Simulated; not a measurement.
# Au6Mn2, PBE: a self-consistent calculation at fixed positions

Program: an electronic-structure code (development build), plane waves with its own PAW datasets. The cell is a known structure type with other elements put in, at an estimated volume. It was generated, and needn't be a real material.

## Input

Lengths are in Å, energies in eV and positions fractional. Keys for the starting density, mixing and convergence are left out.

```yaml
crystal:
  lattice:
    - [5.65134794, 0.0, 0.0]
    - [0.0, 4.65333087, 0.0]
    - [0.0, 0.0, 4.97375683]
  atoms:
    - { symbol: Au, position: [0.0, 0.5, 0.345] }
    - { symbol: Au, position: [0.5, 0.0, 0.655] }
    - { symbol: Au, position: [0.25, 0.0, 0.155] }
    - { symbol: Au, position: [0.75, 0.0, 0.155] }
    - { symbol: Au, position: [0.75, 0.5, 0.845] }
    - { symbol: Au, position: [0.25, 0.5, 0.845] }
    - { symbol: Mn, position: [0.0, 0.0, 0.655], spin: 4.5, spin_axis: [0.44721, 0.0, 0.89443] }
    - { symbol: Mn, position: [0.5, 0.5, 0.345], spin: 4.5, spin_axis: [0.44721, 0.0, -0.89443] }
kpoints:
  mp_grid: { grid: [3, 4, 4], shift: [0.5, 0.5, 0.5] }
magnetization:
  noncollinear: true
  spin_orbit: false
scf:
  occupations: { method: methfessel_paxton, width: 0.0667 }
hamiltonian:
  pseudopotentials: { kind: paw }
  xc: pbe
basis:
  ecutwfc: 420
```

## Result

- Free energy: -86694.1151 eV per cell, -10836.7644 eV per atom (its zero depends on the PAW datasets)
- Energy extrapolated to zero smearing: -86694.1151 eV per cell
- Valence electrons: 144
- k-points at the start of the run: 8
- Spin: spinor wavefunctions
- Total spin moment of the cell: about (8.0, 0.0, 0.0) μB

Electrons near each atom are the smooth valence density's integral over a sphere (radii in Å: Au 1.40, Mn 1.40). The spheres may overlap, only waves up to 11 Å⁻¹ are summed, and the values aren't ionic charges. The spin moments are the program's own, under a smooth weight round each atom that overlaps its neighbours', so an atom can show some of a neighbour's spin and they needn't add up to the total.

| Atom | Electrons | Spin moment (x, y, z), μB |
|---|---|---|
| Au 1 | 17.94 | 0.03, 0.00, 0.00 |
| Au 2 | 17.94 | 0.03, 0.00, 0.00 |
| Au 3 | 17.94 | 0.04, 0.00, 0.00 |
| Au 4 | 17.94 | 0.04, 0.00, 0.00 |
| Au 5 | 17.94 | 0.04, 0.00, 0.00 |
| Au 6 | 17.94 | 0.04, 0.00, 0.00 |
| Mn 7 | 14.13 | 3.63, 0.00, 0.02 |
| Mn 8 | 14.13 | 3.63, 0.00, -0.02 |

Long-wave Fourier components of the smooth valence density, as the integral over the cell of the density times exp(-iG·r), in electrons:

| h k l | d, Å | Re | Im |
|---|---|---|---|
| 0 0 1 | 4.974 | 3.22 | 0.00 |
| 1 0 1 | 3.734 | 0.00 | -3.57 |
| 1 0 -1 | 3.734 | 0.00 | 3.57 |
| 1 1 0 | 3.592 | -4.07 | 0.00 |
| 1 -1 0 | 3.592 | -4.07 | 0.00 |
| 0 1 1 | 3.398 | 0.00 | -3.07 |
| 0 1 -1 | 3.398 | 0.00 | 3.07 |
| 1 1 1 | 2.912 | 1.42 | 0.00 |
| 1 1 -1 | 2.912 | 1.42 | 0.00 |
| 1 -1 1 | 2.912 | 1.42 | 0.00 |
| 1 -1 -1 | 2.912 | 1.42 | 0.00 |
| 2 0 0 | 2.826 | -2.24 | 0.00 |
| 0 0 2 | 2.487 | -27.9 | 0.00 |
| 2 0 1 | 2.457 | -42.1 | 0.00 |

This state isn't known to be the ground state.
